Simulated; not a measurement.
# O2S2Pr2Cu2, PBE: a self-consistent calculation at fixed positions

Program: an electronic-structure code (development build), plane waves with its own PAW datasets. The cell is a slab in vacuum. It was generated, and needn't be a real material.

## Input

Lengths are in Å, energies in eV and positions fractional. Keys for the starting density, mixing and convergence are left out.

```yaml
crystal:
  lattice:
    - [8.26154, 0.0, 0.0]
    - [0.041232, 3.921449, 0.0]
    - [0.0, 0.0, 11.746825]
  atoms:
    - { symbol: O, position: [0.993175, 0.719054, 0.087242] }
    - { symbol: O, position: [0.009995, 0.256724, 0.247035] }
    - { symbol: S, position: [0.685334, 0.30096, 0.078867] }
    - { symbol: S, position: [0.32264, 0.753043, 0.251159] }
    - { symbol: Pr, position: [0.145793, 0.262068, 0.086648] }
    - { symbol: Pr, position: [0.863383, 0.74457, 0.243902] }
    - { symbol: Cu, position: [0.493662, 0.741728, 0.086095] }
    - { symbol: Cu, position: [0.49321, 0.230792, 0.261525] }
kpoints:
  mp_grid: { grid: [2, 5, 1], shift: [0.0, 0.5, 0.0] }
magnetization:
  spin_polarized: false
scf:
  occupations: { method: fermi_dirac }
  lower_state_search: "off"
hamiltonian:
  pseudopotentials: { kind: paw }
  xc: pbe
basis:
  ecutwfc: 420
```

## Result

- Free energy: -30063.4624 eV per cell, -3757.9328 eV per atom (its zero depends on the PAW datasets)
- Energy extrapolated to zero smearing: -30062.9708 eV per cell
- Valence electrons: 88
- k-points at the start of the run: 6
- Spin: not polarised

Electrons near each atom are the smooth valence density's integral over a sphere (radii in Å: O 0.95, S 1.32, Pr 1.40, Cu 1.40). The spheres may overlap, only waves up to 11 Å⁻¹ are summed, and the values aren't ionic charges.

| Atom | Electrons |
|---|---|
| O 1 | 5.68 |
| O 2 | 5.67 |
| S 3 | 5.20 |
| S 4 | 5.28 |
| Pr 5 | 10.51 |
| Pr 6 | 10.55 |
| Cu 7 | 18.35 |
| Cu 8 | 18.28 |

Long-wave Fourier components of the smooth valence density, as the integral over the cell of the density times exp(-iG·r), in electrons:

| h k l | d, Å | Re | Im |
|---|---|---|---|
| 0 0 1 | 11.747 | 35.6 | -64.1 |
| 1 0 0 | 8.261 | -15.2 | -1.88 |
| 1 0 1 | 6.757 | -5.24 | 8.50 |
| 1 0 -1 | 6.757 | -4.73 | -13.9 |
| 0 0 2 | 5.873 | -19.9 | -32.1 |
| 1 0 2 | 4.787 | 0.87 | 0.58 |
| 1 0 -2 | 4.787 | 6.00 | -6.39 |
| 2 0 0 | 4.130 | 34.6 | 2.91 |
| 0 1 0 | 3.921 | -2.09 | 0.18 |
| 0 0 3 | 3.916 | 0.86 | -0.39 |
| 2 0 1 | 3.897 | 19.9 | -33.2 |
| 2 0 -1 | 3.897 | 6.17 | 19.5 |
| 0 1 1 | 3.720 | -7.84 | 10.3 |
| 0 1 -1 | 3.720 | 1.49 | 9.82 |

This state isn't known to be the ground state. Spin polarisation was switched off, and a magnetic state may lie much lower.
